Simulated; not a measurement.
# RbTlS2, HSE06: a self-consistent calculation at fixed positions

Program: an electronic-structure code (development build), plane waves with its own PAW datasets. The cell is a known structure type with other elements put in, at an estimated volume. It was generated, and needn't be a real material.

## Input

Lengths are in Å, energies in eV and positions fractional. Keys for the starting density, mixing and convergence are left out.

```yaml
crystal:
  lattice:
    - [2.082301, 3.606647, 0.0]
    - [-2.082301, 3.606647, 0.0]
    - [-2.082301, 1.202212, 8.105785]
  atoms:
    - { symbol: Rb, position: [0.0, 0.0, 0.0] }
    - { symbol: Tl, position: [0.5, 0.0, 0.5] }
    - { symbol: S, position: [0.2336, 0.5328, 0.7008] }
    - { symbol: S, position: [0.7664, 0.4672, 0.2992] }
kpoints:
  mp_grid: { grid: [3, 3, 1], shift: [0, 0, 0] }
magnetization:
  spin_polarized: false
scf:
  occupations: { method: fermi_dirac }
hamiltonian:
  pseudopotentials: { kind: paw }
  xc: hse06
basis:
  ecutwfc: 420
```

## Result

The hybrid ran on the mesh above. Its free energy and density were then corrected to a 5×5×3 mesh, by adding the change that a PBE run showed between the two meshes.

- Free energy: -16524.4574 eV per cell, -4131.1144 eV per atom (its zero depends on the PAW datasets)
- Valence electrons: 34
- k-points at the start of the run: 4
- Spin: not polarised

Electrons near each atom are the smooth valence density's integral over a sphere (radii in Å: Rb 1.40, Tl 1.40, S 1.32). The spheres may overlap, only waves up to 11 Å⁻¹ are summed, and the values aren't ionic charges.

| Atom | Electrons |
|---|---|
| Rb 1 | 7.46 |
| Tl 2 | 11.00 |
| S 3 | 5.15 |
| S 4 | 5.15 |

Long-wave Fourier components of the smooth valence density, as its integral over the cell times exp(-iG·r), in electrons:

| h k l | d, Å | Re | Im |
|---|---|---|---|
| 0 0 1 | 8.106 | -7.22 | 0.00 |
| 0 0 2 | 4.053 | 7.96 | 0.00 |
| 1 1 0 | 3.568 | -2.27 | 0.00 |
| 0 1 1 | 3.568 | -2.27 | 0.00 |
| 1 0 0 | 3.568 | -2.27 | 0.00 |
| 0 1 0 | 3.458 | 6.33 | 0.00 |
| 1 1 1 | 3.458 | 6.33 | 0.00 |
| 1 0 -1 | 3.458 | 6.33 | 0.00 |
| 1 1 -1 | 3.102 | 16.6 | 0.00 |
| 0 1 2 | 3.102 | 16.6 | 0.00 |
| 1 0 1 | 3.102 | 16.6 | 0.00 |
| 0 1 -1 | 2.897 | -0.25 | 0.00 |
| 1 1 2 | 2.897 | -0.25 | 0.00 |
| 1 0 -2 | 2.897 | -0.25 | 0.00 |

This state isn't known to be the ground state.
